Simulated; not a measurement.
# W2O8Pb2, r2SCAN: a self-consistent calculation at fixed positions

Program: an electronic-structure code (development build), plane waves with its own PAW datasets. The cell is strained, with displaced atoms. It was generated, and needn't be a real material.

## Input

Lengths are in Å, energies in eV and positions fractional. Keys for the starting density, mixing and convergence are left out.

```yaml
crystal:
  lattice:
    - [0.008114, 5.630633, 0.013674]
    - [5.474643, 0.008114, 0.03847]
    - [2.698991, 2.804307, -6.190071]
  atoms:
    - { symbol: W, position: [0.372282, 0.128985, 0.746759] }
    - { symbol: W, position: [0.629598, 0.883686, 0.238928] }
    - { symbol: O, position: [0.785622, 0.59951, 0.225885] }
    - { symbol: O, position: [0.101159, 0.989777, 0.734188] }
    - { symbol: O, position: [0.495723, 0.169539, 0.227604] }
    - { symbol: O, position: [0.656116, 0.281569, 0.725537] }
    - { symbol: O, position: [0.203115, 0.380654, 0.781641] }
    - { symbol: O, position: [0.892559, 0.01426, 0.285713] }
    - { symbol: O, position: [0.526374, 0.821844, 0.778036] }
    - { symbol: O, position: [0.327179, 0.707906, 0.274069] }
    - { symbol: Pb, position: [0.886536, 0.634409, 0.754102] }
    - { symbol: Pb, position: [0.119611, 0.377278, 0.242908] }
kpoints:
  mp_grid: { grid: [4, 4, 3], shift: [0.5, 0.5, 0.5] }
magnetization:
  spin_polarized: false
scf:
  occupations: { method: fermi_dirac }
  lower_state_search: "off"
hamiltonian:
  pseudopotentials: { kind: paw }
  xc: r2scan
basis:
  ecutwfc: 500
```

## Result

- Free energy: -49176.3903 eV per cell, -4098.0325 eV per atom (its zero depends on the PAW datasets)
- Energy extrapolated to zero smearing: -49176.2734 eV per cell
- Valence electrons: 104
- k-points at the start of the run: 24
- Spin: not polarised

Electrons near each atom are the smooth valence density's integral over a sphere (radii in Å: W 1.40, O 0.95, Pb 1.40). The spheres may overlap, only waves up to 11 Å⁻¹ are summed, and the values aren't ionic charges.

| Atom | Electrons |
|---|---|
| W 1 | 14.25 |
| W 2 | 13.85 |
| O 3 | 5.78 |
| O 4 | 5.84 |
| O 5 | 5.83 |
| O 6 | 5.82 |
| O 7 | 5.87 |
| O 8 | 5.74 |
| O 9 | 5.72 |
| O 10 | 5.73 |
| Pb 11 | 11.88 |
| Pb 12 | 11.88 |

Long-wave Fourier components of the smooth valence density, as the integral over the cell of the density times exp(-iG·r), in electrons:

| h k l | d, Å | Re | Im |
|---|---|---|---|
| 0 0 1 | 6.216 | 1.60 | 0.07 |
| 1 0 0 | 5.138 | -3.71 | 0.53 |
| 1 0 1 | 5.120 | 6.05 | 0.34 |
| 0 1 0 | 5.036 | 5.33 | -0.60 |
| 0 1 1 | 4.985 | 3.96 | 1.20 |
| 1 1 1 | 3.931 | -1.87 | -1.56 |
| 1 -1 0 | 3.919 | 0.30 | 0.38 |
| 1 0 -1 | 3.345 | -7.79 | -0.34 |
| 1 1 0 | 3.342 | -27.8 | 1.91 |
| 1 0 2 | 3.330 | 6.33 | 1.37 |
| 0 1 -1 | 3.326 | -7.24 | -0.17 |
| 1 -1 1 | 3.325 | 27.5 | 3.12 |
| 1 -1 -1 | 3.305 | -27.3 | -1.41 |
| 1 1 2 | 3.302 | 27.4 | 0.22 |

This state isn't known to be the ground state.
